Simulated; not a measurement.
# TbPd2Si2, PBE: a self-consistent calculation at fixed positions

Program: an electronic-structure code (development build), plane waves with its own PAW datasets. The cell is strained, with displaced atoms. It was generated, and needn't be a real material.

## Input

Lengths are in Å, energies in eV and positions fractional. Keys for the starting density, mixing and convergence are left out.

```yaml
crystal:
  lattice:
    - [-0.011239, 4.161787, 0.013475]
    - [4.140519, -0.011239, -0.006286]
    - [2.072298, 2.058857, -5.08726]
  atoms:
    - { symbol: Tb, position: [0.016653, 0.012128, 0.008594], spin: 6, spin_axis: [-0.62472, 0.45668, 0.63338] }
    - { symbol: Pd, position: [0.759342, 0.285151, 0.446428], spin: 1, spin_axis: [-0.42441, 0.02214, -0.9052] }
    - { symbol: Pd, position: [0.27741, 0.772386, 0.47562], spin: 1, spin_axis: [-0.73768, -0.09171, -0.6689] }
    - { symbol: Si, position: [0.405738, 0.369136, 0.228651] }
    - { symbol: Si, position: [0.623359, 0.607561, 0.794144] }
kpoints:
  mp_grid: { grid: [5, 5, 4], shift: [0.0, 0.0, 0.5] }
magnetization:
  noncollinear: true
  spin_orbit: false
scf:
  occupations: { method: fermi_dirac }
hamiltonian:
  pseudopotentials: { kind: paw }
  xc: pbe
basis:
  ecutwfc: 420
```

## Result

- Free energy: -25165.0195 eV per cell, -5033.0039 eV per atom (its zero depends on the PAW datasets)
- Energy extrapolated to zero smearing: -25164.8999 eV per cell
- Valence electrons: 63
- k-points at the start of the run: 100
- Spin: spinor wavefunctions
- Total spin moment of the cell: about (-3.7, 2.7, 3.7) μB

Electrons near each atom are the smooth valence density's integral over a sphere (radii in Å: Tb 1.40, Pd 1.40, Si 1.40). The spheres may overlap, only waves up to 11 Å⁻¹ are summed, and the values aren't ionic charges. The spin moments are the program's own, under a smooth weight round each atom that overlaps its neighbours', so an atom can show some of a neighbour's spin and they needn't add up to the total.

| Atom | Electrons | Spin moment (x, y, z), μB |
|---|---|---|
| Tb 1 | 16.72 | -3.53, 2.58, 3.56 |
| Pd 2 | 17.52 | -0.01, 0.00, 0.01 |
| Pd 3 | 17.47 | 0.00, 0.00, 0.00 |
| Si 4 | 4.05 | 0.01, 0.00, -0.01 |
| Si 5 | 3.47 | 0.01, -0.01, -0.01 |

Long-wave Fourier components of the smooth valence density, as its integral over the cell times exp(-iG·r), in electrons:

| h k l | d, Å | Re | Im |
|---|---|---|---|
| 0 0 1 | 5.091 | -13.1 | -8.35 |
| 1 0 0 | 3.861 | 9.06 | -0.96 |
| 1 0 1 | 3.844 | 14.6 | -1.15 |
| 0 1 1 | 3.840 | 8.96 | -1.88 |
| 0 1 0 | 3.831 | 9.70 | -1.04 |
| 1 -1 0 | 2.943 | -9.48 | -2.19 |
| 1 1 1 | 2.927 | -9.75 | -1.65 |
| 1 0 -1 | 2.639 | 10.2 | -0.28 |
| 0 1 2 | 2.629 | 13.4 | -1.00 |
| 1 0 2 | 2.622 | 5.96 | -4.13 |
| 0 1 -1 | 2.621 | 13.3 | -1.26 |
| 1 -1 -1 | 2.555 | 30.2 | -3.33 |
| 0 0 2 | 2.545 | 26.2 | 8.40 |
| 1 -1 1 | 2.541 | 28.8 | 5.15 |

This state isn't known to be the ground state. An open f shell has many self-consistent states, and a run often ends in a higher one.
